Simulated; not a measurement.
# Ag6Sn2, a composed functional: a self-consistent calculation at fixed positions

Program: an electronic-structure code (development build), plane waves with its own PAW datasets. The cell is strained, with displaced atoms. It was generated, and needn't be a real material.

## Input

Lengths are in Å, energies in eV and positions fractional. Keys for the starting density, mixing and convergence are left out.

```yaml
crystal:
  lattice:
    - [5.80548, -0.048672, -0.03075]
    - [-0.038985, 4.736362, 0.094712]
    - [-0.026712, 0.102719, 4.983779]
  atoms:
    - { symbol: Ag, position: [0.991633, 0.254517, 0.66027] }
    - { symbol: Ag, position: [0.50736, 0.244591, 0.648372] }
    - { symbol: Ag, position: [0.49866, 0.739475, 0.347012] }
    - { symbol: Ag, position: [0.003579, 0.752351, 0.3322] }
    - { symbol: Ag, position: [0.240856, 0.752067, 0.832766] }
    - { symbol: Ag, position: [0.748458, 0.248921, 0.1648] }
    - { symbol: Sn, position: [0.251136, 0.247306, 0.161872] }
    - { symbol: Sn, position: [0.758719, 0.753804, 0.844964] }
kpoints:
  mp_grid: { grid: [3, 4, 4], shift: [0.0, 0.0, 0.5] }
magnetization:
  spin_polarized: false
scf:
  occupations: { method: gaussian, width: 0.2136 }
  lower_state_search: "off"
hamiltonian:
  pseudopotentials: { kind: paw }
  xc: { exchange: r2scan, correlation: pbe }
basis:
  ecutwfc: 500
```

## Result

- Free energy: -57697.5970 eV per cell, -7212.1996 eV per atom (its zero depends on the PAW datasets)
- Energy extrapolated to zero smearing: -57697.5629 eV per cell
- Valence electrons: 142
- k-points at the start of the run: 24
- Spin: not polarised

Electrons near each atom are the smooth valence density's integral over a sphere (radii in Å: Ag 1.40, Sn 1.40). The spheres may overlap, only waves up to 11 Å⁻¹ are summed, and the values aren't ionic charges.

| Atom | Electrons |
|---|---|
| Ag 1 | 18.23 |
| Ag 2 | 18.23 |
| Ag 3 | 18.22 |
| Ag 4 | 18.24 |
| Ag 5 | 18.21 |
| Ag 6 | 18.23 |
| Sn 7 | 12.35 |
| Sn 8 | 12.37 |

Long-wave Fourier components of the smooth valence density, as its integral over the cell times exp(-iG·r), in electrons:

| h k l | d, Å | Re | Im |
|---|---|---|---|
| 1 0 0 | 5.805 | 1.35 | 1.15 |
| 0 0 1 | 4.981 | -7.15 | -0.80 |
| 0 1 0 | 4.733 | 0.03 | -0.02 |
| 1 0 -1 | 3.799 | -4.65 | -1.27 |
| 1 0 1 | 3.761 | 9.94 | 1.20 |
| 1 -1 0 | 3.698 | -11.2 | -1.61 |
| 1 1 0 | 3.639 | 11.8 | 1.55 |
| 0 1 1 | 3.502 | 7.71 | 1.81 |
| 0 1 -1 | 3.364 | -6.27 | 0.30 |
| 1 -1 -1 | 3.025 | -2.69 | 1.55 |
| 1 1 1 | 2.974 | 3.12 | 0.40 |
| 1 -1 1 | 2.916 | -3.44 | -3.30 |
| 1 1 -1 | 2.904 | 2.56 | 1.37 |
| 2 0 0 | 2.902 | 8.87 | -0.88 |

This state isn't known to be the ground state.
